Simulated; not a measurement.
# DyCl6LiRb2, PBE: a self-consistent calculation at fixed positions

Program: an electronic-structure code (development build), plane waves with its own PAW datasets. The cell is a known structure type with other elements put in, at an estimated volume. It was generated, and needn't be a real material.

## Input

Lengths are in Å, energies in eV and positions fractional. Keys for the starting density, mixing and convergence are left out.

```yaml
crystal:
  lattice:
    - [0.0, 7.523237, 0.0]
    - [7.523237, 0.0, 0.0]
    - [3.761618, 3.761618, -5.390073]
  atoms:
    - { symbol: Dy, position: [0.0, 0.0, 0.0] }
    - { symbol: Cl, position: [0.2501, 0.2501, 0.4998] }
    - { symbol: Cl, position: [0.7499, 0.7499, 0.5002] }
    - { symbol: Li, position: [0.5, 0.5, 0.0] }
    - { symbol: Cl, position: [0.2507, 0.2507, 0.0] }
    - { symbol: Cl, position: [0.2507, 0.7493, 0.0] }
    - { symbol: Cl, position: [0.7493, 0.7493, 0.0] }
    - { symbol: Cl, position: [0.7493, 0.2507, 0.0] }
    - { symbol: Rb, position: [0.75, 0.25, 0.5] }
    - { symbol: Rb, position: [0.25, 0.75, 0.5] }
kpoints:
  mp_grid: { grid: [3, 3, 4], shift: [0.5, 0.5, 0.0] }
magnetization:
  spin_polarized: false
scf:
  occupations: { method: gaussian, width: 0.2941 }
  lower_state_search: "off"
hamiltonian:
  pseudopotentials: { kind: paw }
  xc: pbe
basis:
  ecutwfc: 420
```

## Result

- Free energy: -23838.4001 eV per cell, -2383.8400 eV per atom (its zero depends on the PAW datasets)
- Energy extrapolated to zero smearing: -23837.8701 eV per cell
- Valence electrons: 83
- k-points at the start of the run: 14
- Spin: not polarised

Electrons near each atom are the smooth valence density's integral over a sphere (radii in Å: Dy 1.40, Cl 1.28, Li 1.40, Rb 1.40). The spheres may overlap, only waves up to 11 Å⁻¹ are summed, and the values aren't ionic charges.

| Atom | Electrons |
|---|---|
| Dy 1 | 17.77 |
| Cl 2 | 6.21 |
| Cl 3 | 6.21 |
| Li 4 | 2.44 |
| Cl 5 | 6.22 |
| Cl 6 | 6.22 |
| Cl 7 | 6.22 |
| Cl 8 | 6.22 |
| Rb 9 | 7.42 |
| Rb 10 | 7.42 |

Long-wave Fourier components of the smooth valence density, as its integral over the cell times exp(-iG·r), in electrons:

| h k l | d, Å | Re | Im |
|---|---|---|---|
| 0 1 0 | 6.169 | 14.8 | 0.00 |
| 0 1 1 | 6.169 | 14.8 | 0.00 |
| 1 0 0 | 6.169 | 14.8 | 0.00 |
| 1 0 1 | 6.169 | 14.8 | 0.00 |
| 0 0 1 | 5.390 | 17.1 | 0.00 |
| 1 -1 0 | 5.320 | 17.0 | 0.00 |
| 1 1 1 | 5.320 | 17.0 | 0.00 |
| 1 1 2 | 3.786 | 17.8 | 0.00 |
| 1 -1 1 | 3.786 | 17.8 | 0.00 |
| 1 -1 -1 | 3.786 | 17.8 | 0.00 |
| 1 1 0 | 3.786 | 17.8 | 0.00 |
| 0 2 1 | 3.762 | 17.7 | 0.00 |
| 2 0 1 | 3.762 | 17.7 | 0.00 |
| 0 1 2 | 3.243 | 11.3 | 0.00 |

This state isn't known to be the ground state.
